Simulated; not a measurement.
# Ba2CoO6C, r2SCAN: a self-consistent calculation at fixed positions

Program: an electronic-structure code (development build), plane waves with its own PAW datasets. The cell is a known structure type with other elements put in, at an estimated volume. It was generated, and needn't be a real material.

## Input

Lengths are in Å, energies in eV and positions fractional. Keys for the starting density, mixing and convergence are left out.

```yaml
crystal:
  lattice:
    - [0.0, 3.986399, 3.986399]
    - [3.986399, 0.0, 3.986399]
    - [3.986399, 3.986399, 0.0]
  atoms:
    - { symbol: Ba, position: [0.25, 0.25, 0.25] }
    - { symbol: Ba, position: [0.75, 0.75, 0.75] }
    - { symbol: Co, position: [0.0, 0.0, 0.0] }
    - { symbol: O, position: [0.7375, 0.2625, 0.2625] }
    - { symbol: O, position: [0.2625, 0.7375, 0.2625] }
    - { symbol: O, position: [0.2625, 0.7375, 0.7375] }
    - { symbol: O, position: [0.7375, 0.2625, 0.7375] }
    - { symbol: O, position: [0.2625, 0.2625, 0.7375] }
    - { symbol: O, position: [0.7375, 0.7375, 0.2625] }
    - { symbol: C, position: [0.5, 0.5, 0.5] }
kpoints:
  mp_grid: { grid: [4, 4, 4], shift: [0.0, 0.0, 0.0] }
magnetization:
  spin_polarized: false
scf:
  occupations: { method: fermi_dirac, width: 0.0227 }
  lower_state_search: "off"
hamiltonian:
  pseudopotentials: { kind: paw }
  xc: r2scan
basis:
  ecutwfc: 500
```

## Result

- Free energy: -20716.8821 eV per cell, -2071.6882 eV per atom (its zero depends on the PAW datasets)
- Energy extrapolated to zero smearing: -20716.8668 eV per cell
- Valence electrons: 77
- k-points at the start of the run: 8
- Spin: not polarised

Electrons near each atom are the smooth valence density's integral over a sphere (radii in Å: Ba 1.40, Co 1.39, O 0.95, C 1.06). The spheres may overlap, only waves up to 11 Å⁻¹ are summed, and the values aren't ionic charges.

| Atom | Electrons |
|---|---|
| Ba 1 | 7.41 |
| Ba 2 | 7.41 |
| Co 3 | 16.42 |
| O 4 | 5.53 |
| O 5 | 5.53 |
| O 6 | 5.53 |
| O 7 | 5.53 |
| O 8 | 5.53 |
| O 9 | 5.53 |
| C 10 | 3.07 |

Long-wave Fourier components of the smooth valence density, as its integral over the cell times exp(-iG·r), in electrons:

| h k l | d, Å | Re | Im |
|---|---|---|---|
| 0 0 1 | 4.603 | 9.15 | 0.00 |
| 0 1 0 | 4.603 | 9.15 | 0.00 |
| 1 0 0 | 4.603 | 9.15 | 0.00 |
| 1 1 1 | 4.603 | 9.15 | 0.00 |
| 0 1 1 | 3.986 | 16.3 | 0.00 |
| 1 0 1 | 3.986 | 16.3 | 0.00 |
| 1 1 0 | 3.986 | 16.3 | 0.00 |
| 0 1 -1 | 2.819 | 11.4 | 0.00 |
| 1 0 -1 | 2.819 | 11.4 | 0.00 |
| 1 1 2 | 2.819 | 11.4 | 0.00 |
| 1 -1 0 | 2.819 | 11.4 | 0.00 |
| 1 2 1 | 2.819 | 11.4 | 0.00 |
| 2 1 1 | 2.819 | 11.4 | 0.00 |
| 0 1 2 | 2.404 | 10.1 | 0.00 |

This state isn't known to be the ground state.
